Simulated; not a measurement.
# Mn6As6Zn3, r2SCAN: a self-consistent calculation at fixed positions

Program: an electronic-structure code (development build), plane waves with its own PAW datasets. The cell is a slab in vacuum. It was generated, and needn't be a real material.

## Input

Lengths are in Å, energies in eV and positions fractional. Keys for the starting density, mixing and convergence are left out.

```yaml
crystal:
  lattice:
    - [4.123227, 0.0, 0.0]
    - [0.1532, -6.592183, 0.0]
    - [0.0, 0.0, 26.83187501]
  atoms:
    - { symbol: Mn, position: [0.095312, 0.370339, 0.36448328] }
    - { symbol: Mn, position: [0.57298, 0.386202, 0.50145206] }
    - { symbol: Mn, position: [0.083449, 0.399992, 0.63382509] }
    - { symbol: Mn, position: [0.590222, 0.632193, 0.3167874] }
    - { symbol: Mn, position: [0.079354, 0.644035, 0.45487247] }
    - { symbol: Mn, position: [0.58285, 0.660136, 0.59394675] }
    - { symbol: As, position: [0.069811, 0.766634, 0.36395469] }
    - { symbol: As, position: [0.584801, 0.798959, 0.50265394] }
    - { symbol: As, position: [0.090108, 0.796164, 0.6333821] }
    - { symbol: As, position: [0.562025, 0.237726, 0.3199483] }
    - { symbol: As, position: [0.078018, 0.241848, 0.45452214] }
    - { symbol: As, position: [0.561658, 0.247527, 0.59247043] }
    - { symbol: Zn, position: [0.58252, 0.007833, 0.41152438] }
    - { symbol: Zn, position: [0.076876, 0.035207, 0.54822578] }
    - { symbol: Zn, position: [0.583169, 0.048078, 0.6832126] }
kpoints:
  mp_grid: { grid: [5, 3, 1], shift: [0.5, 0.0, 0.0] }
magnetization:
  spin_polarized: false
scf:
  occupations: { method: fermi_dirac }
  lower_state_search: "off"
hamiltonian:
  pseudopotentials: { kind: paw }
  xc: r2scan
efield:
  axis: 3
  dipole_correction: true
basis:
  ecutwfc: 500
```

## Result

- Free energy: -62572.2051 eV per cell, -4171.4803 eV per atom (its zero depends on the PAW datasets)
- Energy extrapolated to zero smearing: -62571.7287 eV per cell
- Valence electrons: 216
- k-points at the start of the run: 8
- Spin: not polarised

Electrons near each atom are the smooth valence density's integral over a sphere (radii in Å: Mn 1.40, As 1.40, Zn 1.40). The spheres may overlap, only waves up to 11 Å⁻¹ are summed, and the values aren't ionic charges.

| Atom | Electrons |
|---|---|
| Mn 1 | 14.25 |
| Mn 2 | 14.15 |
| Mn 3 | 14.11 |
| Mn 4 | 14.05 |
| Mn 5 | 14.16 |
| Mn 6 | 14.25 |
| As 7 | 14.04 |
| As 8 | 14.01 |
| As 9 | 14.04 |
| As 10 | 13.94 |
| As 11 | 14.07 |
| As 12 | 14.10 |
| Zn 13 | 10.88 |
| Zn 14 | 10.94 |
| Zn 15 | 10.85 |

Long-wave Fourier components of the smooth valence density, as its integral over the cell times exp(-iG·r), in electrons:

| h k l | d, Å | Re | Im |
|---|---|---|---|
| 0 0 1 | 26.832 | -162 | -10.7 |
| 0 0 2 | 13.416 | 46.2 | 5.27 |
| 0 0 3 | 8.944 | 37.3 | 10.6 |
| 0 0 4 | 6.708 | -41.6 | -15.4 |
| 0 1 0 | 6.592 | -12.6 | -2.04 |
| 0 1 1 | 6.402 | 8.69 | 13.7 |
| 0 1 -1 | 6.402 | 10.1 | -12.7 |
| 0 1 2 | 5.917 | -0.46 | -6.72 |
| 0 1 -2 | 5.917 | -2.74 | 9.87 |
| 0 0 5 | 5.366 | -1.82 | -1.94 |
| 0 1 3 | 5.306 | -6.48 | -9.07 |
| 0 1 -3 | 5.306 | -4.80 | 8.35 |
| 0 1 4 | 4.702 | 6.25 | 11.6 |
| 0 1 -4 | 4.702 | 7.00 | -17.6 |

This state isn't known to be the ground state.
